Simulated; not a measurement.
# B2Yb2Rh6, PBE: a self-consistent calculation at fixed positions

Program: an electronic-structure code (development build), plane waves with its own PAW datasets. The cell is strained, with displaced atoms. It was generated, and needn't be a real material.

## Input

Lengths are in Å, energies in eV and positions fractional. Keys for the starting density, mixing and convergence are left out.

```yaml
crystal:
  lattice:
    - [8.463561, -0.053582, 0.014647]
    - [-0.026791, 4.326794, -0.055304]
    - [0.007323, -0.055304, 4.198429]
  atoms:
    - { symbol: B, position: [0.267656, 0.561224, 0.5563] }
    - { symbol: B, position: [0.737185, 0.479872, 0.505943] }
    - { symbol: Yb, position: [0.984746, 0.026184, 0.985704] }
    - { symbol: Yb, position: [0.494375, 0.002669, 0.987607] }
    - { symbol: Rh, position: [0.987357, 0.446437, 0.472734] }
    - { symbol: Rh, position: [0.51164, 0.476062, 0.45959] }
    - { symbol: Rh, position: [0.26119, 0.031882, 0.48199] }
    - { symbol: Rh, position: [0.75215, 0.98053, 0.49574] }
    - { symbol: Rh, position: [0.278505, 0.462519, 0.037832] }
    - { symbol: Rh, position: [0.731899, 0.49028, 0.002018] }
kpoints:
  mp_grid: { grid: [2, 4, 4], shift: [0.0, 0.5, 0.5] }
magnetization:
  spin_polarized: false
scf:
  occupations: { method: fermi_dirac }
  lower_state_search: "off"
hamiltonian:
  pseudopotentials: { kind: paw }
  xc: pbe
basis:
  ecutwfc: 420
```

## Result

- Free energy: -66323.7357 eV per cell, -6632.3736 eV per atom (its zero depends on the PAW datasets)
- Energy extrapolated to zero smearing: -66323.4000 eV per cell
- Valence electrons: 156
- k-points at the start of the run: 16
- Spin: not polarised

Electrons near each atom are the smooth valence density's integral over a sphere (radii in Å: B 1.15, Yb 1.40, Rh 1.40). The spheres may overlap, only waves up to 11 Å⁻¹ are summed, and the values aren't ionic charges.

| Atom | Electrons |
|---|---|
| B 1 | 3.07 |
| B 2 | 3.49 |
| Yb 3 | 22.10 |
| Yb 4 | 22.19 |
| Rh 5 | 16.25 |
| Rh 6 | 16.61 |
| Rh 7 | 16.35 |
| Rh 8 | 16.35 |
| Rh 9 | 16.42 |
| Rh 10 | 16.43 |

Long-wave Fourier components of the smooth valence density, as the integral over the cell of the density times exp(-iG·r), in electrons:

| h k l | d, Å | Re | Im |
|---|---|---|---|
| 1 0 0 | 8.463 | -6.18 | 4.01 |
| 0 1 0 | 4.325 | 8.88 | -14.5 |
| 2 0 0 | 4.231 | 8.74 | 9.26 |
| 0 0 1 | 4.197 | 8.40 | -6.76 |
| 1 -1 0 | 3.871 | 8.06 | 3.11 |
| 1 1 0 | 3.832 | -1.01 | -5.43 |
| 1 0 1 | 3.765 | -5.89 | 1.24 |
| 1 0 -1 | 3.756 | 0.06 | -2.33 |
| 0 1 -1 | 3.052 | 15.1 | -8.33 |
| 2 -1 0 | 3.044 | 11.8 | 9.36 |
| 2 1 0 | 3.006 | 15.1 | 0.06 |
| 2 0 1 | 2.985 | 15.6 | 5.18 |
| 2 0 -1 | 2.975 | 14.7 | 1.81 |
| 0 1 1 | 2.974 | 11.5 | 7.15 |

This state isn't known to be the ground state.
